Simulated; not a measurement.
# UYO4, PBE: a self-consistent calculation at fixed positions

Program: an electronic-structure code (development build), plane waves with its own PAW datasets. The cell matches entry 1528340 of the Crystallography Open Database, at 1.011 times its volume per atom.

## Input

Lengths are in Å, energies in eV and positions fractional. Keys for the starting density, mixing and convergence are left out.

```yaml
crystal:
  lattice:
    - [2.635621, 2.826317, 0.0]
    - [2.635621, -2.826317, 0.0]
    - [0.0, 0.0, -5.539221]
  atoms:
    - { symbol: U, position: [0.0, 0.0, 0.0] }
    - { symbol: "Y", position: [0.5, 0.5, 0.5] }
    - { symbol: O, position: [0.5, 0.0, 0.75] }
    - { symbol: O, position: [0.0, 0.5, 0.25] }
    - { symbol: O, position: [0.5, 0.0, 0.25] }
    - { symbol: O, position: [0.0, 0.5, 0.75] }
kpoints:
  mp_grid: { grid: [5, 5, 3], shift: [0.5, 0.5, 0.5] }
magnetization:
  spin_polarized: false
scf:
  occupations: { method: fermi_dirac }
  lower_state_search: "off"
hamiltonian:
  pseudopotentials: { kind: paw }
  xc: pbe
basis:
  ecutwfc: 420
```

## Result

- Free energy: -20219.0564 eV per cell, -3369.8427 eV per atom (its zero depends on the PAW datasets)
- Energy extrapolated to zero smearing: -20218.9350 eV per cell
- Valence electrons: 49
- k-points at the start of the run: 18
- Spin: not polarised

Electrons near each atom are the smooth valence density's integral over a sphere (radii in Å: U 1.40, Y 1.40, O 0.95). The spheres may overlap, only waves up to 11 Å⁻¹ are summed, and the values aren't ionic charges.

| Atom | Electrons |
|---|---|
| U 1 | 10.78 |
| Y 2 | 8.90 |
| O 3 | 5.67 |
| O 4 | 5.67 |
| O 5 | 5.67 |
| O 6 | 5.67 |

Long-wave Fourier components of the smooth valence density, as the integral over the cell of the density times exp(-iG·r), in electrons:

| h k l | d, Å | Re | Im |
|---|---|---|---|
| 0 0 1 | 5.539 | 1.76 | 0.00 |
| 0 1 0 | 3.855 | 0.85 | 0.00 |
| 1 0 0 | 3.855 | 0.85 | 0.00 |
| 0 1 1 | 3.164 | 11.5 | 0.00 |
| 0 1 -1 | 3.164 | 11.5 | 0.00 |
| 1 0 1 | 3.164 | 11.5 | 0.00 |
| 1 0 -1 | 3.164 | 11.5 | 0.00 |
| 1 -1 0 | 2.826 | -7.69 | 0.00 |
| 0 0 2 | 2.770 | -7.72 | 0.00 |
| 1 1 0 | 2.636 | -7.72 | 0.00 |
| 1 -1 1 | 2.518 | -0.37 | 0.00 |
| 1 -1 -1 | 2.518 | -0.37 | 0.00 |
| 1 1 1 | 2.380 | -0.51 | 0.00 |
| 1 1 -1 | 2.380 | -0.51 | 0.00 |

This state isn't known to be the ground state.
